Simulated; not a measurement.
# LuAl8Ru4, PBE: a self-consistent calculation at fixed positions

Program: an electronic-structure code (development build), plane waves with its own PAW datasets. The cell is a slab in vacuum. It was generated, and needn't be a real material.

## Input

Lengths are in Å, energies in eV and positions fractional. Keys for the starting density, mixing and convergence are left out.

```yaml
crystal:
  lattice:
    - [6.732831, 0.0, 0.0]
    - [1.893182, -4.713502, 0.0]
    - [0.0, 0.0, 17.203612]
  atoms:
    - { symbol: Lu, position: [0.966356, 0.07541, 0.028094] }
    - { symbol: Al, position: [0.794435, 0.177699, 0.322096] }
    - { symbol: Al, position: [0.242923, 0.894294, 0.319301] }
    - { symbol: Al, position: [0.270335, 0.468783, 0.122737] }
    - { symbol: Al, position: [0.769697, 0.662216, 0.109883] }
    - { symbol: Al, position: [0.395519, 0.817608, 0.161175] }
    - { symbol: Al, position: [0.689665, 0.169741, 0.159949] }
    - { symbol: Al, position: [0.645981, 0.682673, 0.277129] }
    - { symbol: Al, position: [0.375897, 0.376117, 0.266351] }
    - { symbol: Ru, position: [0.00506, 0.282357, 0.206808] }
    - { symbol: Ru, position: [0.536767, 0.538175, 0.035222] }
    - { symbol: Ru, position: [0.025108, 0.740716, 0.221663] }
    - { symbol: Ru, position: [0.513738, 0.062793, 0.048964] }
kpoints:
  mp_grid: { grid: [3, 4, 1], shift: [0.5, 0.5, 0.0] }
magnetization:
  spin_polarized: false
scf:
  occupations: { method: fermi_dirac }
  lower_state_search: "off"
hamiltonian:
  pseudopotentials: { kind: paw }
  xc: pbe
basis:
  ecutwfc: 420
```

## Result

- Free energy: -42543.2606 eV per cell, -3272.5585 eV per atom (its zero depends on the PAW datasets)
- Energy extrapolated to zero smearing: -42543.0828 eV per cell
- Valence electrons: 113
- k-points at the start of the run: 6
- Spin: not polarised

Electrons near each atom are the smooth valence density's integral over a sphere (radii in Å: Lu 1.40, Al 1.40, Ru 1.40). The spheres may overlap, only waves up to 11 Å⁻¹ are summed, and the values aren't ionic charges.

| Atom | Electrons |
|---|---|
| Lu 1 | 22.72 |
| Al 2 | 2.04 |
| Al 3 | 2.08 |
| Al 4 | 2.68 |
| Al 5 | 2.77 |
| Al 6 | 2.49 |
| Al 7 | 2.55 |
| Al 8 | 2.16 |
| Al 9 | 2.23 |
| Ru 10 | 15.36 |
| Ru 11 | 15.33 |
| Ru 12 | 15.44 |
| Ru 13 | 15.40 |

Long-wave Fourier components of the smooth valence density, as its integral over the cell times exp(-iG·r), in electrons:

| h k l | d, Å | Re | Im |
|---|---|---|---|
| 0 0 1 | 17.204 | 65.6 | -62.7 |
| 0 0 2 | 8.602 | 11.5 | -40.5 |
| 1 0 0 | 6.248 | 17.4 | 7.33 |
| 1 0 1 | 5.872 | -0.51 | -10.9 |
| 1 0 -1 | 5.872 | -0.14 | 28.3 |
| 0 0 3 | 5.734 | 20.1 | -8.55 |
| 1 0 2 | 5.055 | -21.1 | 6.34 |
| 1 0 -2 | 5.055 | -26.9 | 14.2 |
| 0 1 0 | 4.713 | 13.6 | -10.1 |
| 1 1 0 | 4.698 | 19.9 | -5.08 |
| 0 1 1 | 4.546 | 13.4 | -11.6 |
| 0 1 -1 | 4.546 | 16.2 | -10.7 |
| 1 1 1 | 4.532 | 17.8 | -8.19 |
| 1 1 -1 | 4.532 | 18.1 | -2.74 |

This state isn't known to be the ground state.
